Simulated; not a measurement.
# In2Os2, a composed functional: a self-consistent calculation at fixed positions

Program: an electronic-structure code (development build), plane waves with its own PAW datasets. The cell is a known structure type with other elements put in, at an estimated volume. It was generated, and needn't be a real material.

## Input

Lengths are in Å, energies in eV and positions fractional. Keys for the starting density, mixing and convergence are left out.

```yaml
crystal:
  lattice:
    - [3.75426351, 0.0, 0.0]
    - [-1.87713176, 3.25129045, 0.0]
    - [0.0, 0.0, 6.04953979]
  atoms:
    - { symbol: In, position: [0.3333, 0.6667, 0.0], spin: 0.0 }
    - { symbol: In, position: [0.6666, 0.3333, 0.5], spin: 0.0 }
    - { symbol: Os, position: [0.3333, 0.6667, 0.375], spin: 2.0 }
    - { symbol: Os, position: [0.6666, 0.3333, 0.875], spin: 2.0 }
kpoints:
  mp_grid: { grid: [6, 6, 3], shift: [0, 0, 0] }
magnetization:
  spin_polarized: true
scf:
  occupations: { method: gaussian, width: 0.1523 }
hamiltonian:
  pseudopotentials: { kind: paw }
  xc:
    exchange: pbe
    correlation: pbe
    exx: { coeff: 0.481, omega: 0.105 }
basis:
  ecutwfc: 420
```

## Result

- Free energy: -33970.7070 eV per cell, -8492.6767 eV per atom (its zero depends on the PAW datasets)
- Energy extrapolated to zero smearing: -33970.7063 eV per cell
- Valence electrons: 58
- k-points at the start of the run: 26
- Spin: collinear
- Total spin moment of the cell: about 2.1 μB

Electrons near each atom are the smooth valence density's integral over a sphere (radii in Å: In 1.40, Os 1.40). The spheres may overlap, only waves up to 11 Å⁻¹ are summed, and the values aren't ionic charges. The spin moments are the program's own, from other spheres that don't overlap.

| Atom | Electrons | Spin moment, μB |
|---|---|---|
| In 1 | 12.73 | 0.01 |
| In 2 | 12.74 | 0.01 |
| Os 3 | 15.51 | 0.87 |
| Os 4 | 15.53 | 0.76 |

Long-wave Fourier components of the smooth valence density, as its integral over the cell times exp(-iG·r), in electrons:

| h k l | d, Å | Re | Im |
|---|---|---|---|
| 0 1 0 | 3.251 | -18.0 | -0.02 |
| 1 0 0 | 3.251 | -18.0 | -0.04 |
| 1 -1 0 | 3.251 | -18.0 | -0.03 |
| 0 0 2 | 3.025 | 15.2 | 18.5 |
| 0 1 1 | 2.864 | 10.7 | 1.80 |
| 0 1 -1 | 2.864 | -10.7 | 1.91 |
| 1 0 1 | 2.864 | -10.7 | -1.74 |
| 1 0 -1 | 2.864 | 10.7 | -1.95 |
| 1 -1 1 | 2.864 | 10.7 | 1.80 |
| 1 -1 -1 | 2.864 | -10.7 | 1.91 |
| 0 1 2 | 2.215 | -5.47 | -6.26 |
| 0 1 -2 | 2.215 | -5.49 | 6.16 |
| 1 0 2 | 2.215 | -5.46 | -6.31 |
| 1 0 -2 | 2.215 | -5.44 | 6.10 |

This state isn't known to be the ground state.
